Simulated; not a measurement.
# Se2O8H4, a composed functional: a self-consistent calculation at fixed positions

Program: an electronic-structure code (development build), plane waves with its own PAW datasets. The cell is a known structure type with other elements put in, at an estimated volume. It was generated, and needn't be a real material.

## Input

Lengths are in Å, energies in eV and positions fractional. Keys for the starting density, mixing and convergence are left out.

```yaml
crystal:
  lattice:
    - [0.0, 4.868077, 0.0]
    - [4.240389, -2.434038, 0.0]
    - [-1.0029, 2.434038, -8.265343]
  atoms:
    - { symbol: Se, position: [0.0745, 0.75, 0.75] }
    - { symbol: Se, position: [0.9255, 0.25, 0.25] }
    - { symbol: O, position: [0.75852, 0.50352, 0.82208] }
    - { symbol: O, position: [0.07708, 0.99648, 0.67792] }
    - { symbol: O, position: [0.24148, 0.49648, 0.17792] }
    - { symbol: O, position: [0.92292, 0.00352, 0.32208] }
    - { symbol: O, position: [0.2825, 0.9076, 0.8892] }
    - { symbol: O, position: [0.2641, 0.5924, 0.6108] }
    - { symbol: O, position: [0.7175, 0.0924, 0.1108] }
    - { symbol: O, position: [0.7359, 0.4076, 0.3892] }
    - { symbol: H, position: [0.478419, 0.114689, 0.863773] }
    - { symbol: H, position: [0.227503, 0.385311, 0.636227] }
    - { symbol: H, position: [0.521581, 0.885311, 0.136227] }
    - { symbol: H, position: [0.772497, 0.614689, 0.363773] }
kpoints:
  mp_grid: { grid: [4, 4, 2], shift: [0.5, 0.0, 0.5] }
magnetization:
  spin_polarized: false
scf:
  occupations: { method: fermi_dirac }
  lower_state_search: "off"
hamiltonian:
  pseudopotentials: { kind: paw }
  xc: { exchange: b88, correlation: lda }
basis:
  ecutwfc: 420
```

## Result

- Free energy: -15699.6623 eV per cell, -1121.4045 eV per atom (its zero depends on the PAW datasets)
- Energy extrapolated to zero smearing: -15699.6623 eV per cell
- Valence electrons: 84
- k-points at the start of the run: 16
- Spin: not polarised

Electrons near each atom are the smooth valence density's integral over a sphere (radii in Å: Se 1.40, O 0.95, H 0.66). The spheres may overlap, only waves up to 11 Å⁻¹ are summed, and the values aren't ionic charges.

| Atom | Electrons |
|---|---|
| Se 1 | 20.37 |
| Se 2 | 20.37 |
| O 3 | 6.09 |
| O 4 | 6.09 |
| O 5 | 6.09 |
| O 6 | 6.09 |
| O 7 | 6.07 |
| O 8 | 6.07 |
| O 9 | 6.07 |
| O 10 | 6.07 |
| H 11 | 0.94 |
| H 12 | 0.94 |
| H 13 | 0.94 |
| H 14 | 0.94 |

Long-wave Fourier components of the smooth valence density, as its integral over the cell times exp(-iG·r), in electrons:

| h k l | d, Å | Re | Im |
|---|---|---|---|
| 1 0 0 | 4.144 | 27.7 | 0.00 |
| 1 -1 1 | 4.144 | 27.7 | 0.00 |
| 0 0 2 | 4.133 | -34.1 | 0.00 |
| 1 0 1 | 4.026 | 14.4 | 0.00 |
| 1 -1 0 | 4.026 | -14.4 | 0.00 |
| 0 1 -1 | 3.948 | 35.8 | 0.00 |
| 0 1 1 | 3.581 | -24.3 | 0.00 |
| 1 -1 2 | 3.449 | 23.9 | 0.00 |
| 1 0 -1 | 3.449 | -23.9 | 0.00 |
| 1 0 2 | 3.254 | -37.4 | 0.00 |
| 1 -1 -1 | 3.254 | -37.4 | 0.00 |
| 1 -1 3 | 2.681 | -12.2 | 0.00 |
| 1 0 -2 | 2.681 | -12.2 | 0.00 |
| 1 0 3 | 2.528 | 14.3 | 0.00 |

This state isn't known to be the ground state.
